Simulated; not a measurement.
# O4S2Sc4, PBE: a self-consistent calculation at fixed positions

Program: an electronic-structure code (development build), plane waves with its own PAW datasets. The cell is strained, with displaced atoms. It was generated, and needn't be a real material.

## Input

Lengths are in Å, energies in eV and positions fractional. Keys for the starting density, mixing and convergence are left out.

```yaml
crystal:
  lattice:
    - [1.729278, 3.108805, -0.0855]
    - [-1.683733, 3.08251, 0.041424]
    - [-0.451462, -0.090513, 12.99563]
  atoms:
    - { symbol: O, position: [0.34211, 0.329783, 0.07016] }
    - { symbol: O, position: [0.700717, 0.63828, 0.559518] }
    - { symbol: O, position: [0.287689, 0.327723, 0.441313] }
    - { symbol: O, position: [0.748811, 0.651492, 0.93726] }
    - { symbol: S, position: [0.007262, 0.94188, 0.241724] }
    - { symbol: S, position: [0.99098, 0.995607, 0.764656] }
    - { symbol: Sc, position: [0.322399, 0.319842, 0.883772] }
    - { symbol: Sc, position: [0.656208, 0.679543, 0.369709] }
    - { symbol: Sc, position: [0.333935, 0.356966, 0.608737] }
    - { symbol: Sc, position: [0.660521, 0.659041, 0.112788] }
kpoints:
  mp_grid: { grid: [6, 6, 2], shift: [0.0, 0.0, 0.5] }
magnetization:
  spin_polarized: false
scf:
  occupations: { method: fermi_dirac }
  lower_state_search: "off"
hamiltonian:
  pseudopotentials: { kind: paw }
  xc: pbe
basis:
  ecutwfc: 420
```

## Result

- Free energy: -12635.3135 eV per cell, -1263.5314 eV per atom (its zero depends on the PAW datasets)
- Energy extrapolated to zero smearing: -12635.3135 eV per cell
- Valence electrons: 80
- k-points at the start of the run: 36
- Spin: not polarised

Electrons near each atom are the smooth valence density's integral over a sphere (radii in Å: O 0.95, S 1.32, Sc 1.40). The spheres may overlap, only waves up to 11 Å⁻¹ are summed, and the values aren't ionic charges.

| Atom | Electrons |
|---|---|
| O 1 | 5.72 |
| O 2 | 5.70 |
| O 3 | 5.67 |
| O 4 | 5.74 |
| S 5 | 5.58 |
| S 6 | 5.52 |
| Sc 7 | 10.06 |
| Sc 8 | 9.71 |
| Sc 9 | 9.80 |
| Sc 10 | 9.91 |

Long-wave Fourier components of the smooth valence density, as the integral over the cell of the density times exp(-iG·r), in electrons:

| h k l | d, Å | Re | Im |
|---|---|---|---|
| 0 0 1 | 12.969 | 1.11 | -1.08 |
| 0 0 2 | 6.484 | 9.74 | 0.27 |
| 0 0 3 | 4.323 | -2.21 | 1.63 |
| 0 0 4 | 3.242 | -20.0 | -4.52 |
| 1 1 0 | 3.095 | -18.9 | 1.32 |
| 1 1 -1 | 3.020 | 8.26 | 0.56 |
| 1 0 0 | 3.002 | -12.4 | 0.19 |
| 1 1 1 | 3.002 | -9.36 | 0.49 |
| 1 0 -1 | 2.971 | -6.99 | -0.47 |
| 0 1 0 | 2.966 | -17.4 | 0.57 |
| 0 1 1 | 2.928 | 10.3 | -0.22 |
| 1 0 1 | 2.881 | 7.91 | 3.06 |
| 0 1 -1 | 2.857 | -8.16 | 0.38 |
| 1 1 -2 | 2.808 | -14.5 | 3.78 |

This state isn't known to be the ground state.
